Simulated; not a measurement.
# Cu4Ce2, PBE with spin-orbit coupling: a self-consistent calculation at fixed positions

Program: an electronic-structure code (development build), plane waves with its own PAW datasets. The cell is a known structure type with other elements put in, at an estimated volume. It was generated, and needn't be a real material.

## Input

Lengths are in Å, energies in eV and positions fractional. Keys for the starting density, mixing and convergence are left out.

```yaml
crystal:
  lattice:
    - [-2.181263, 3.498837, 3.691277]
    - [4.362526, 0.0, 0.0]
    - [2.181263, 3.498837, -3.691277]
  atoms:
    - { symbol: Cu, position: [0.2165, 0.1659, 0.8847] }
    - { symbol: Cu, position: [0.6153, 0.1659, 0.2835] }
    - { symbol: Cu, position: [0.7835, 0.8341, 0.1153] }
    - { symbol: Cu, position: [0.3847, 0.8341, 0.7165] }
    - { symbol: Ce, position: [0.7883, 0.5383, 0.7117] }
    - { symbol: Ce, position: [0.2117, 0.4617, 0.2883] }
kpoints:
  mp_grid: { grid: [4, 5, 4], shift: [0.0, 0.5, 0.0] }
magnetization:
  noncollinear: true
  spin_orbit: true
scf:
  occupations: { method: cold, width: 0.0301 }
hamiltonian:
  pseudopotentials: { kind: paw_fr }
  xc: pbe
basis:
  ecutwfc: 420
```

## Result

- Free energy: -39666.0497 eV per cell, -6611.0083 eV per atom (its zero depends on the PAW datasets)
- Energy extrapolated to zero smearing: -39666.0494 eV per cell
- Valence electrons: 100
- k-points at the start of the run: 27
- Spin: spinor wavefunctions, with every site's spin moment under 0.01 μB

Electrons near each atom are the smooth valence density's integral over a sphere (radii in Å: Cu 1.40, Ce 1.40). The spheres may overlap, only waves up to 11 Å⁻¹ are summed, and the values aren't ionic charges.

| Atom | Electrons |
|---|---|
| Cu 1 | 18.66 |
| Cu 2 | 18.66 |
| Cu 3 | 18.66 |
| Cu 4 | 18.66 |
| Ce 5 | 9.41 |
| Ce 6 | 9.41 |

Long-wave Fourier components of the smooth valence density, as its integral over the cell times exp(-iG·r), in electrons:

| h k l | d, Å | Re | Im |
|---|---|---|---|
| 0 0 1 | 5.079 | 14.6 | 0.00 |
| 1 0 0 | 5.079 | -14.6 | 0.00 |
| 0 1 0 | 3.756 | 19.9 | 0.00 |
| 1 -1 -1 | 3.756 | 19.9 | 0.00 |
| 1 0 -1 | 3.691 | -20.2 | 0.00 |
| 1 0 1 | 3.499 | 38.5 | 0.00 |
| 0 1 -1 | 2.614 | 17.9 | 0.00 |
| 1 1 0 | 2.614 | -17.9 | 0.00 |
| 1 -1 -2 | 2.614 | 17.9 | 0.00 |
| 2 -1 -1 | 2.614 | -17.9 | 0.00 |
| 0 1 2 | 2.560 | 28.2 | 0.00 |
| 1 1 1 | 2.560 | 28.2 | 0.00 |
| 1 -1 1 | 2.560 | 28.2 | 0.00 |
| 2 -1 0 | 2.560 | 28.2 | 0.00 |

This state isn't known to be the ground state. An open f shell has many self-consistent states, and a run often ends in a higher one.
